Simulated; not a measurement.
# Cr3V2C4, PBE: a self-consistent calculation at fixed positions

Program: an electronic-structure code (development build), plane waves with its own PAW datasets. The cell is a crystal's, with a point defect. It was generated, and needn't be a real material.

## Input

Lengths are in Å, energies in eV and positions fractional. Keys for the starting density, mixing and convergence are left out.

```yaml
crystal:
  lattice:
    - [2.760289, 0.028765, 0.042742]
    - [1.333359, -4.432077, -0.026329]
    - [-0.104818, -0.07192, -6.997446]
  atoms:
    - { symbol: Cr, position: [0.10399, 0.711299, 0.920026] }
    - { symbol: Cr, position: [0.914895, 0.275601, 0.422434] }
    - { symbol: Cr, position: [0.141272, 0.72833, 0.56702] }
    - { symbol: V, position: [0.419148, 0.175581, 0.744508] }
    - { symbol: V, position: [0.59944, 0.820523, 0.260342] }
    - { symbol: C, position: [0.744098, 0.494048, 0.749741] }
    - { symbol: C, position: [0.264063, 0.492542, 0.252401] }
    - { symbol: C, position: [0.478682, 0.00951, 0.002298] }
    - { symbol: C, position: [0.473739, 0.00341, 0.504196] }
kpoints:
  mp_grid: { grid: [7, 4, 3], shift: [0.5, 0.0, 0.5] }
magnetization:
  spin_polarized: false
scf:
  occupations: { method: fermi_dirac }
  lower_state_search: "off"
hamiltonian:
  pseudopotentials: { kind: paw }
  xc: pbe
basis:
  ecutwfc: 420
```

## Result

- Free energy: -16959.8913 eV per cell, -1884.4324 eV per atom (its zero depends on the PAW datasets)
- Energy extrapolated to zero smearing: -16959.7863 eV per cell
- Valence electrons: 84
- k-points at the start of the run: 43
- Spin: not polarised

Electrons near each atom are the smooth valence density's integral over a sphere (radii in Å: Cr 1.40, V 1.40, C 1.06). The spheres may overlap, only waves up to 11 Å⁻¹ are summed, and the values aren't ionic charges.

| Atom | Electrons |
|---|---|
| Cr 1 | 14.17 |
| Cr 2 | 14.66 |
| Cr 3 | 14.70 |
| V 4 | 13.53 |
| V 5 | 13.35 |
| C 6 | 4.04 |
| C 7 | 3.82 |
| C 8 | 3.87 |
| C 9 | 4.63 |

Long-wave Fourier components of the smooth valence density, as its integral over the cell times exp(-iG·r), in electrons:

| h k l | d, Å | Re | Im |
|---|---|---|---|
| 0 0 1 | 6.994 | -13.0 | 5.48 |
| 0 1 0 | 4.445 | 3.10 | 10.7 |
| 0 1 1 | 3.787 | 3.24 | 7.57 |
| 0 1 -1 | 3.717 | -2.75 | 8.98 |
| 0 0 2 | 3.497 | -0.22 | 9.93 |
| 0 1 2 | 2.776 | 4.15 | 3.31 |
| 0 1 -2 | 2.721 | -6.00 | 7.50 |
| 1 0 0 | 2.650 | 2.64 | -7.32 |
| 1 1 0 | 2.620 | -4.24 | 6.10 |
| 1 0 -1 | 2.508 | -15.6 | -3.74 |
| 1 1 -1 | 2.472 | 9.25 | 5.13 |
| 1 0 1 | 2.450 | 6.27 | -0.61 |
| 1 1 1 | 2.435 | -17.3 | 10.6 |
| 0 0 3 | 2.331 | -0.72 | 7.26 |

This state isn't known to be the ground state.
